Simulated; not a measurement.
# Se4Mo2, a composed functional: a self-consistent calculation at fixed positions

Program: an electronic-structure code (development build), plane waves with its own PAW datasets. The cell matches entry 2310945 of the Crystallography Open Database, at 0.983 times its volume per atom.

## Input

Lengths are in Å, energies in eV and positions fractional. Keys for the starting density, mixing and convergence are left out.

```yaml
crystal:
  lattice:
    - [1.634676, 2.83134, 0.0]
    - [-1.634676, 2.83134, 0.0]
    - [0.0, 0.0, 12.826835]
  atoms:
    - { symbol: Se, position: [0.3333, 0.3334, 0.625] }
    - { symbol: Se, position: [0.6666, 0.6667, 0.125] }
    - { symbol: Se, position: [0.3333, 0.3334, 0.875] }
    - { symbol: Se, position: [0.6667, 0.6667, 0.375] }
    - { symbol: Mo, position: [0.3333, 0.3334, 0.25], spin: 2.0 }
    - { symbol: Mo, position: [0.6666, 0.6667, 0.75], spin: 2.0 }
kpoints:
  mp_grid: { grid: [4, 4, 1], shift: [0, 0, 0] }
magnetization:
  spin_polarized: true
scf:
  occupations: { method: fermi_dirac }
hamiltonian:
  pseudopotentials: { kind: paw }
  xc: { preset: r2scan0, exx: 0.314 }
basis:
  ecutwfc: 500
```

## Result

The hybrid ran on the mesh above. Its free energy and density were then corrected to a 6×6×2 mesh, by adding the change that an r2SCAN run showed between the two meshes.

- Free energy: -31845.5599 eV per cell, -5307.5933 eV per atom (its zero depends on the PAW datasets)
- Valence electrons: 92
- k-points at the start of the run: 10
- Spin: collinear, with every site's spin moment under 0.01 μB

Electrons near each atom are the smooth valence density's integral over a sphere (radii in Å: Se 1.40, Mo 1.40). The spheres may overlap, only waves up to 11 Å⁻¹ are summed, and the values aren't ionic charges.

| Atom | Electrons |
|---|---|
| Se 1 | 15.31 |
| Se 2 | 15.31 |
| Se 3 | 15.31 |
| Se 4 | 15.31 |
| Mo 5 | 12.92 |
| Mo 6 | 12.92 |

Long-wave Fourier components of the smooth valence density, as its integral over the cell times exp(-iG·r), in electrons:

| h k l | d, Å | Re | Im |
|---|---|---|---|
| 0 0 2 | 6.413 | -24.1 | 0.00 |
| 0 0 4 | 3.207 | -28.8 | 0.00 |
| 0 1 0 | 2.831 | -28.3 | 0.01 |
| 1 0 0 | 2.831 | -28.2 | -0.01 |
| 1 1 0 | 2.831 | -28.2 | 0.00 |
| 0 1 1 | 2.765 | 13.1 | 0.00 |
| 0 1 -1 | 2.765 | -13.1 | 0.00 |
| 1 0 1 | 2.765 | 13.1 | 0.00 |
| 1 0 -1 | 2.765 | -13.1 | 0.00 |
| 1 1 1 | 2.765 | -13.1 | 0.00 |
| 1 1 -1 | 2.765 | 13.1 | -0.01 |
| 0 1 2 | 2.590 | 6.39 | 0.00 |
| 0 1 -2 | 2.590 | 6.39 | 0.00 |
| 1 0 2 | 2.590 | 6.38 | 0.01 |

This state isn't known to be the ground state.
